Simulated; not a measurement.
# Sn2Mn2Ni3, r2SCAN: a self-consistent calculation at fixed positions

Program: an electronic-structure code (development build), plane waves with its own PAW datasets. The cell is a crystal's, with a point defect. It was generated, and needn't be a real material.

## Input

Lengths are in Å, energies in eV and positions fractional. Keys for the starting density, mixing and convergence are left out.

```yaml
crystal:
  lattice:
    - [-3.04114, 6.111343, 3.052547]
    - [3.076117, 0.009383, 3.068757]
    - [3.079526, 3.071878, 0.005974]
  atoms:
    - { symbol: Sn, position: [0.25323, 0.769416, 0.530716] }
    - { symbol: Sn, position: [0.767547, 0.220568, 0.513967] }
    - { symbol: Mn, position: [0.997339, 0.965619, 0.990633] }
    - { symbol: Mn, position: [0.473464, 0.491056, 0.980704] }
    - { symbol: Ni, position: [0.104483, 0.373121, 0.285063] }
    - { symbol: Ni, position: [0.612089, 0.848228, 0.217933] }
    - { symbol: Ni, position: [0.424061, 0.117812, 0.673389] }
kpoints:
  mp_grid: { grid: [3, 5, 5], shift: [0.5, 0.0, 0.5] }
magnetization:
  spin_polarized: false
scf:
  occupations: { method: gaussian, width: 0.0274 }
  lower_state_search: "off"
hamiltonian:
  pseudopotentials: { kind: paw }
  xc: r2scan
basis:
  ecutwfc: 500
```

## Result

- Free energy: -37416.2003 eV per cell, -5345.1715 eV per atom (its zero depends on the PAW datasets)
- Energy extrapolated to zero smearing: -37416.1966 eV per cell
- Valence electrons: 112
- k-points at the start of the run: 38
- Spin: not polarised

Electrons near each atom are the smooth valence density's integral over a sphere (radii in Å: Sn 1.40, Mn 1.40, Ni 1.38). The spheres may overlap, only waves up to 11 Å⁻¹ are summed, and the values aren't ionic charges.

| Atom | Electrons |
|---|---|
| Sn 1 | 12.42 |
| Sn 2 | 12.38 |
| Mn 3 | 14.21 |
| Mn 4 | 14.42 |
| Ni 5 | 17.79 |
| Ni 6 | 17.65 |
| Ni 7 | 17.81 |

Long-wave Fourier components of the smooth valence density, as its integral over the cell times exp(-iG·r), in electrons:

| h k l | d, Å | Re | Im |
|---|---|---|---|
| 1 0 0 | 7.048 | -13.3 | -9.30 |
| 0 1 1 | 3.711 | 5.13 | 22.4 |
| 1 0 1 | 3.699 | 8.49 | -7.46 |
| 0 1 0 | 3.696 | 11.8 | -6.59 |
| 1 1 1 | 3.551 | 1.54 | 23.9 |
| 0 0 1 | 3.542 | -2.72 | -11.0 |
| 1 -1 0 | 3.536 | -1.15 | 16.2 |
| 2 0 0 | 3.524 | 18.4 | -10.1 |
| 1 -1 -1 | 3.069 | 1.30 | 7.54 |
| 1 1 0 | 3.062 | -3.37 | 2.47 |
| 2 0 1 | 3.061 | -4.50 | -2.37 |
| 2 1 1 | 2.814 | -0.38 | 4.84 |
| 1 0 -1 | 2.810 | -6.24 | 16.0 |
| 2 -1 0 | 2.806 | -7.65 | 11.1 |

This state isn't known to be the ground state.
